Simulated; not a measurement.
# Er2Cl2O4H4, PBE: a self-consistent calculation at fixed positions

Program: an electronic-structure code (development build), plane waves with its own PAW datasets. The cell is strained, with displaced atoms. It was generated, and needn't be a real material.

## Input

Lengths are in Å, energies in eV and positions fractional. Keys for the starting density, mixing and convergence are left out.

```yaml
crystal:
  lattice:
    - [6.258736, 0.00465, 0.061053]
    - [0.002689, 3.71336, -0.012211]
    - [-1.799145, -0.022887, 6.484179]
  atoms:
    - { symbol: Er, position: [0.288327, 0.237601, 0.103328] }
    - { symbol: Er, position: [0.715289, 0.749477, 0.891581] }
    - { symbol: Cl, position: [0.233909, 0.773221, 0.427106] }
    - { symbol: Cl, position: [0.776244, 0.259519, 0.579196] }
    - { symbol: O, position: [0.105761, 0.741897, 0.913136] }
    - { symbol: O, position: [0.892101, 0.23019, 0.083632] }
    - { symbol: H, position: [0.122837, 0.748162, 0.768549] }
    - { symbol: H, position: [0.860591, 0.242886, 0.236021] }
    - { symbol: O, position: [0.537869, 0.761123, 0.163399] }
    - { symbol: O, position: [0.450494, 0.236898, 0.840379] }
    - { symbol: H, position: [0.658268, 0.735983, 0.295448] }
    - { symbol: H, position: [0.349221, 0.254279, 0.699476] }
kpoints:
  mp_grid: { grid: [3, 5, 3], shift: [0.5, 0.5, 0.0] }
magnetization:
  spin_polarized: false
scf:
  occupations: { method: fermi_dirac }
  lower_state_search: "off"
hamiltonian:
  pseudopotentials: { kind: paw }
  xc: pbe
basis:
  ecutwfc: 420
```

## Result

- Free energy: -28676.0594 eV per cell, -2389.6716 eV per atom (its zero depends on the PAW datasets)
- Energy extrapolated to zero smearing: -28675.4161 eV per cell
- Valence electrons: 86
- k-points at the start of the run: 23
- Spin: not polarised

Electrons near each atom are the smooth valence density's integral over a sphere (radii in Å: Er 1.40, Cl 1.28, O 0.95, H 0.66). The spheres may overlap, only waves up to 11 Å⁻¹ are summed, and the values aren't ionic charges.

| Atom | Electrons |
|---|---|
| Er 1 | 19.89 |
| Er 2 | 19.86 |
| Cl 3 | 6.20 |
| Cl 4 | 6.21 |
| O 5 | 5.82 |
| O 6 | 5.74 |
| H 7 | 0.95 |
| H 8 | 0.78 |
| O 9 | 5.82 |
| O 10 | 5.84 |
| H 11 | 0.94 |
| H 12 | 0.97 |

Long-wave Fourier components of the smooth valence density, as the integral over the cell of the density times exp(-iG·r), in electrons:

| h k l | d, Å | Re | Im |
|---|---|---|---|
| 0 0 1 | 6.501 | 35.4 | 0.73 |
| 1 0 0 | 6.047 | -8.98 | -0.23 |
| 1 0 -1 | 5.138 | 13.2 | -0.90 |
| 1 0 1 | 3.949 | -22.0 | 0.30 |
| 0 1 0 | 3.713 | 2.70 | 0.06 |
| 0 0 2 | 3.251 | 10.2 | 0.28 |
| 0 1 -1 | 3.234 | 13.1 | 1.13 |
| 1 0 -2 | 3.232 | 21.3 | -1.20 |
| 0 1 1 | 3.215 | -10.5 | -1.87 |
| 1 -1 0 | 3.165 | 17.7 | -1.61 |
| 1 1 0 | 3.164 | -19.0 | -1.38 |
| 2 0 -1 | 3.060 | -16.2 | 1.31 |
| 2 0 0 | 3.024 | -23.5 | 1.60 |
| 1 1 -1 | 3.017 | -16.6 | 1.52 |

This state isn't known to be the ground state. Spin polarisation was switched off, and a magnetic state may lie much lower.
